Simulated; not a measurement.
# Pr2Co2AlC, r2SCAN: a self-consistent calculation at fixed positions

Program: an electronic-structure code (development build), plane waves with its own PAW datasets. The cell is a slab in vacuum. It was generated, and needn't be a real material.

## Input

Lengths are in Å, energies in eV and positions fractional. Keys for the starting density, mixing and convergence are left out.

```yaml
crystal:
  lattice:
    - [5.705134, 0.0, 0.0]
    - [-2.377366, 5.282564, 0.0]
    - [0.0, 0.0, 16.726229]
  atoms:
    - { symbol: Pr, position: [0.842766, 0.177795, 0.022559] }
    - { symbol: Pr, position: [0.292731, 0.633117, 0.157274] }
    - { symbol: Co, position: [0.373151, 0.221057, 0.09968] }
    - { symbol: Co, position: [0.817239, 0.667638, 0.09675] }
    - { symbol: Al, position: [0.633397, 0.298179, 0.211114] }
    - { symbol: C, position: [0.072195, 0.922026, 0.084941] }
kpoints:
  mp_grid: { grid: [4, 4, 1], shift: [0.0, 0.5, 0.0] }
magnetization:
  spin_polarized: false
scf:
  occupations: { method: fermi_dirac }
  lower_state_search: standard
hamiltonian:
  pseudopotentials: { kind: paw }
  xc: r2scan
basis:
  ecutwfc: 500
```

## Result

- Free energy: -24944.7637 eV per cell, -4157.4606 eV per atom (its zero depends on the PAW datasets)
- Valence electrons: 67
- Spin: not polarised

Electrons near each atom are the smooth valence density's integral over a sphere (radii in Å: Pr 1.40, Co 1.39, Al 1.40, C 1.06). The spheres may overlap, only waves up to 11 Å⁻¹ are summed, and the values aren't ionic charges.

| Atom | Electrons |
|---|---|
| Pr 1 | 10.37 |
| Pr 2 | 10.35 |
| Co 3 | 16.84 |
| Co 4 | 17.21 |
| Al 5 | 1.89 |
| C 6 | 4.05 |

Long-wave Fourier components of the smooth valence density, as its integral over the cell times exp(-iG·r), in electrons:

| h k l | d, Å | Re | Im |
|---|---|---|---|
| 0 0 1 | 16.726 | 50.8 | -36.6 |
| 0 0 2 | 8.363 | 17.0 | -49.1 |
| 0 0 3 | 5.575 | -10.6 | -38.0 |
| 0 1 0 | 5.283 | -4.53 | -3.32 |
| 1 0 0 | 5.203 | 0.13 | 1.63 |
| 0 1 1 | 5.037 | 1.32 | 1.48 |
| 0 1 -1 | 5.037 | -3.40 | -10.7 |
| 1 0 1 | 4.968 | -1.68 | 7.56 |
| 1 0 -1 | 4.968 | 6.46 | 0.80 |
| 1 -1 0 | 4.827 | 9.61 | -13.6 |
| 1 -1 1 | 4.638 | -0.61 | -16.9 |
| 1 -1 -1 | 4.638 | 18.3 | -5.23 |
| 0 1 2 | 4.466 | 8.02 | -1.61 |
| 0 1 -2 | 4.466 | 3.21 | -14.0 |

This state isn't known to be the ground state.
